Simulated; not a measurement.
# AgCl2, BLYP: a self-consistent calculation at fixed positions

Program: an electronic-structure code (development build), plane waves with its own PAW datasets. The system is an isolated atom, molecule or cluster in a periodic box.

## Input

Lengths are in Å, energies in eV and positions fractional. Keys for the starting density, mixing and convergence are left out.

```yaml
crystal:
  lattice:
    - [12.850594, 0.0, 0.0]
    - [0.0, 12.864388, 0.0]
    - [0.0, 0.0, 11.860032]
  atoms:
    - { symbol: Ag, position: [0.502452537, 0.539224354, 0.422841402] }
    - { symbol: Cl, position: [0.609752462, 0.610170913, 0.577158598] }
    - { symbol: Cl, position: [0.390247538, 0.389829087, 0.501287897] }
kpoints:
  mp_grid: { grid: [1, 1, 1], shift: [0.0, 0.0, 0.0] }
magnetization:
  spin_polarized: false
scf:
  occupations: { method: methfessel_paxton, width: 0.0802 }
  lower_state_search: "off"
hamiltonian:
  pseudopotentials: { kind: paw }
  xc: blyp
basis:
  ecutwfc: 420
```

## Result

- Free energy: -9774.4896 eV per cell, -3258.1632 eV per atom (its zero depends on the PAW datasets)
- Energy extrapolated to zero smearing: -9774.4843 eV per cell
- Valence electrons: 33
- k-points at the start of the run: 1
- Spin: not polarised

Electrons near each atom are the smooth valence density's integral over a sphere (radii in Å: Ag 1.40, Cl 1.28). The spheres may overlap, only waves up to 11 Å⁻¹ are summed, and the values aren't ionic charges.

| Atom | Electrons |
|---|---|
| Ag 1 | 17.74 |
| Cl 2 | 6.02 |
| Cl 3 | 5.99 |

Long-wave Fourier components of the smooth valence density, as its integral over the cell times exp(-iG·r), in electrons:

| h k l | d, Å | Re | Im |
|---|---|---|---|
| 0 1 0 | 12.864 | -28.2 | 4.40 |
| 1 0 0 | 12.851 | -28.8 | 0.28 |
| 0 0 1 | 11.860 | -29.0 | -5.12 |
| 1 1 0 | 9.092 | 19.6 | -4.55 |
| 1 -1 0 | 9.092 | 30.5 | 4.04 |
| 0 1 1 | 8.720 | 24.8 | 2.19 |
| 0 1 -1 | 8.720 | 24.7 | -8.86 |
| 1 0 1 | 8.716 | 23.4 | 5.98 |
| 1 0 -1 | 8.716 | 27.0 | -5.54 |
| 1 1 1 | 7.215 | -16.2 | -3.88 |
| 1 1 -1 | 7.215 | -17.8 | 10.3 |
| 1 -1 1 | 7.215 | -25.0 | -8.30 |
| 1 -1 -1 | 7.215 | -28.6 | 1.32 |
| 0 2 0 | 6.432 | 17.2 | -7.96 |

This state isn't known to be the ground state.
